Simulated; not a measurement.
# LaSi2Co2, PBE: a self-consistent calculation at fixed positions

Program: an electronic-structure code (development build), plane waves with its own PAW datasets. The cell matches entry 1521864 of the Crystallography Open Database, at 1.009 times its volume per atom.

## Input

Lengths are in Å, energies in eV and positions fractional. Keys for the starting density, mixing and convergence are left out.

```yaml
crystal:
  lattice:
    - [0.0, 4.029861, 0.0]
    - [4.029861, 0.0, 0.0]
    - [2.01493, 2.01493, -5.054877]
  atoms:
    - { symbol: La, position: [0.0, 0.0, 0.0] }
    - { symbol: Si, position: [0.38, 0.38, 0.24] }
    - { symbol: Si, position: [0.62, 0.62, 0.76] }
    - { symbol: Co, position: [0.75, 0.25, 0.5] }
    - { symbol: Co, position: [0.25, 0.75, 0.5] }
kpoints:
  mp_grid: { grid: [5, 5, 4], shift: [0.5, 0.5, 0.5] }
magnetization:
  spin_polarized: false
scf:
  occupations: { method: gaussian, width: 0.1295 }
  lower_state_search: "off"
hamiltonian:
  pseudopotentials: { kind: paw }
  xc: pbe
basis:
  ecutwfc: 420
```

## Result

- Free energy: -17777.2896 eV per cell, -3555.4579 eV per atom (its zero depends on the PAW datasets)
- Energy extrapolated to zero smearing: -17777.2746 eV per cell
- Valence electrons: 53
- k-points at the start of the run: 30
- Spin: not polarised

Electrons near each atom are the smooth valence density's integral over a sphere (radii in Å: La 1.40, Si 1.40, Co 1.39). The spheres may overlap, only waves up to 11 Å⁻¹ are summed, and the values aren't ionic charges.

| Atom | Electrons |
|---|---|
| La 1 | 8.31 |
| Si 2 | 3.65 |
| Si 3 | 3.65 |
| Co 4 | 16.71 |
| Co 5 | 16.71 |

Long-wave Fourier components of the smooth valence density, as its integral over the cell times exp(-iG·r), in electrons:

| h k l | d, Å | Re | Im |
|---|---|---|---|
| 0 0 1 | 5.055 | -22.6 | 0.00 |
| 0 1 0 | 3.743 | 2.97 | 0.00 |
| 0 1 1 | 3.743 | 2.97 | 0.00 |
| 1 0 0 | 3.743 | 2.97 | 0.00 |
| 1 0 1 | 3.743 | 2.97 | 0.00 |
| 1 1 1 | 2.849 | -19.1 | 0.00 |
| 1 -1 0 | 2.849 | -19.1 | 0.00 |
| 0 1 2 | 2.585 | 3.78 | 0.00 |
| 1 0 2 | 2.585 | 3.78 | 0.00 |
| 0 1 -1 | 2.585 | 3.79 | 0.00 |
| 1 0 -1 | 2.585 | 3.79 | 0.00 |
| 0 0 2 | 2.527 | 24.3 | 0.00 |
| 1 1 2 | 2.482 | 25.3 | 0.00 |
| 1 1 0 | 2.482 | 25.3 | 0.00 |

This state isn't known to be the ground state.
